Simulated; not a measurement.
# Hg4Sb8S16, r2SCAN: a self-consistent calculation at fixed positions

Program: an electronic-structure code (development build), plane waves with its own PAW datasets. The cell is a slab in vacuum. It was generated, and needn't be a real material.

## Input

Lengths are in Å, energies in eV and positions fractional. Keys for the starting density, mixing and convergence are left out.

```yaml
crystal:
  lattice:
    - [12.981704, 0.0, 0.0]
    - [-0.947767, -7.068161, 0.0]
    - [0.0, 0.0, 23.65568989]
  atoms:
    - { symbol: Hg, position: [0.066177, 0.970417, 0.4200518] }
    - { symbol: Hg, position: [0.220051, 0.845886, 0.57139891] }
    - { symbol: Hg, position: [0.632919, 0.393457, 0.48841151] }
    - { symbol: Hg, position: [0.774839, 0.298855, 0.64067841] }
    - { symbol: Sb, position: [0.643901, 0.054996, 0.35932159] }
    - { symbol: Sb, position: [0.785057, 0.973563, 0.51190353] }
    - { symbol: Sb, position: [0.501192, 0.825393, 0.4695549] }
    - { symbol: Sb, position: [0.63736, 0.693857, 0.62224247] }
    - { symbol: Sb, position: [0.991422, 0.470474, 0.48893349] }
    - { symbol: Sb, position: [0.14907, 0.363214, 0.63186165] }
    - { symbol: Sb, position: [0.266741, 0.311094, 0.48495844] }
    - { symbol: Sb, position: [0.436286, 0.247446, 0.6358923] }
    - { symbol: S, position: [0.96496, 0.278078, 0.37965085] }
    - { symbol: S, position: [0.100219, 0.173528, 0.52705813] }
    - { symbol: S, position: [0.163772, 0.598872, 0.44991995] }
    - { symbol: S, position: [0.316355, 0.522666, 0.59896913] }
    - { symbol: S, position: [0.915498, 0.738067, 0.4416579] }
    - { symbol: S, position: [0.058568, 0.645869, 0.58958406] }
    - { symbol: S, position: [0.217152, 0.118636, 0.39436008] }
    - { symbol: S, position: [0.362553, 0.03497, 0.53991665] }
    - { symbol: S, position: [0.647532, 0.760833, 0.42323925] }
    - { symbol: S, position: [0.796295, 0.63938, 0.56551139] }
    - { symbol: S, position: [0.490523, 0.112804, 0.41230246] }
    - { symbol: S, position: [0.638287, 0.010342, 0.55750879] }
    - { symbol: S, position: [0.76744, 0.288968, 0.43926855] }
    - { symbol: S, position: [0.910599, 0.169436, 0.58050724] }
    - { symbol: S, position: [0.3755, 0.612895, 0.39155685] }
    - { symbol: S, position: [0.516574, 0.520164, 0.53091704] }
kpoints:
  mp_grid: { grid: [2, 3, 1], shift: [0.5, 0.5, 0.0] }
magnetization:
  spin_polarized: false
scf:
  occupations: { method: gaussian, width: 0.0104 }
  lower_state_search: "off"
hamiltonian:
  pseudopotentials: { kind: paw }
  xc: r2scan
efield:
  axis: 3
  dipole_correction: true
basis:
  ecutwfc: 500
```

## Result

- Free energy: -121791.0744 eV per cell, -4349.6812 eV per atom (its zero depends on the PAW datasets)
- Energy extrapolated to zero smearing: -121791.0744 eV per cell
- Valence electrons: 296
- k-points at the start of the run: 3
- Spin: not polarised

Electrons near each atom are the smooth valence density's integral over a sphere (radii in Å: Hg 1.40, Sb 1.40, S 1.32). The spheres may overlap, only waves up to 11 Å⁻¹ are summed, and the values aren't ionic charges.

| Atom | Electrons |
|---|---|
| Hg 1 | 18.74 |
| Hg 2 | 18.69 |
| Hg 3 | 18.93 |
| Hg 4 | 18.50 |
| Sb 5 | 12.87 |
| Sb 6 | 13.08 |
| Sb 7 | 13.13 |
| Sb 8 | 12.83 |
| Sb 9 | 12.93 |
| Sb 10 | 12.88 |
| Sb 11 | 12.93 |
| Sb 12 | 12.78 |
| S 13 | 4.95 |
| S 14 | 5.28 |
| S 15 | 5.20 |
| S 16 | 5.23 |
| S 17 | 5.27 |
| S 18 | 5.24 |
| S 19 | 5.36 |
| S 20 | 5.34 |
| S 21 | 5.40 |
| S 22 | 5.20 |
| S 23 | 5.32 |
| S 24 | 5.44 |
| S 25 | 5.26 |
| S 26 | 5.23 |
| S 27 | 4.96 |
| S 28 | 5.56 |

Long-wave Fourier components of the smooth valence density, as its integral over the cell times exp(-iG·r), in electrons:

| h k l | d, Å | Re | Im |
|---|---|---|---|
| 0 0 1 | 23.656 | -250 | 23.7 |
| 1 0 0 | 12.867 | -6.69 | 10.2 |
| 0 0 2 | 11.828 | 141 | -28.1 |
| 1 0 1 | 11.303 | 4.27 | -9.09 |
| 1 0 -1 | 11.303 | 2.45 | -2.47 |
| 1 0 2 | 8.708 | 0.78 | 2.91 |
| 1 0 -2 | 8.708 | 5.45 | -8.05 |
| 0 0 3 | 7.885 | -29.9 | 9.08 |
| 0 1 0 | 7.068 | 4.45 | -27.7 |
| 0 1 1 | 6.772 | 7.03 | -9.93 |
| 0 1 -1 | 6.772 | -14.5 | 43.0 |
| 1 0 3 | 6.723 | -1.16 | -0.58 |
| 1 0 -3 | 6.723 | -9.82 | 10.6 |
| 1 -1 0 | 6.575 | -8.15 | 5.54 |

This state isn't known to be the ground state.
